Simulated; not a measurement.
# W2Mg2H, PBE: a self-consistent calculation at fixed positions

Program: an electronic-structure code (development build), plane waves with its own PAW datasets. The cell is a crystal's, with a point defect. It was generated, and needn't be a real material.

## Input

Lengths are in Å, energies in eV and positions fractional. Keys for the starting density, mixing and convergence are left out.

```yaml
crystal:
  lattice:
    - [4.897753, 0.047113, 0.040611]
    - [0.056978, 5.897821, 0.079729]
    - [0.072352, 0.069589, 5.149333]
  atoms:
    - { symbol: W, position: [0.014628, 0.172427, 0.274997] }
    - { symbol: W, position: [0.991544, 0.803382, 0.756587] }
    - { symbol: Mg, position: [0.497892, 0.68275, 0.269575] }
    - { symbol: Mg, position: [0.487414, 0.326552, 0.73006] }
    - { symbol: H, position: [0.389481, 0.052804, 0.507276] }
kpoints:
  mp_grid: { grid: [4, 3, 4], shift: [0.0, 0.5, 0.5] }
magnetization:
  spin_polarized: false
scf:
  occupations: { method: fermi_dirac }
  lower_state_search: "off"
hamiltonian:
  pseudopotentials: { kind: paw }
  xc: pbe
basis:
  ecutwfc: 420
```

## Result

- Free energy: -24620.9613 eV per cell, -4924.1923 eV per atom (its zero depends on the PAW datasets)
- Energy extrapolated to zero smearing: -24620.8248 eV per cell
- Valence electrons: 49
- k-points at the start of the run: 24
- Spin: not polarised

Electrons near each atom are the smooth valence density's integral over a sphere (radii in Å: W 1.40, Mg 1.40, H 0.66). The spheres may overlap, only waves up to 11 Å⁻¹ are summed, and the values aren't ionic charges.

| Atom | Electrons |
|---|---|
| W 1 | 11.72 |
| W 2 | 11.71 |
| Mg 3 | 8.59 |
| Mg 4 | 8.63 |
| H 5 | 0.55 |

Long-wave Fourier components of the smooth valence density, as its integral over the cell times exp(-iG·r), in electrons:

| h k l | d, Å | Re | Im |
|---|---|---|---|
| 0 1 0 | 5.895 | 2.47 | 0.65 |
| 0 0 1 | 5.147 | -4.29 | 0.17 |
| 1 0 0 | 4.896 | 3.89 | -1.75 |
| 0 1 1 | 3.930 | -3.21 | 0.30 |
| 0 1 -1 | 3.827 | 2.20 | 3.49 |
| 1 1 0 | 3.802 | 11.6 | 0.20 |
| 1 -1 0 | 3.732 | 15.1 | -0.92 |
| 1 0 1 | 3.587 | 0.69 | 0.80 |
| 1 0 -1 | 3.509 | 2.14 | 0.57 |
| 1 1 1 | 3.109 | -27.2 | 0.57 |
| 1 -1 -1 | 3.022 | -25.8 | -0.40 |
| 1 -1 1 | 3.021 | 23.8 | -0.98 |
| 1 1 -1 | 3.009 | 25.6 | 2.43 |
| 0 2 0 | 2.948 | -17.3 | -1.36 |

This state isn't known to be the ground state.
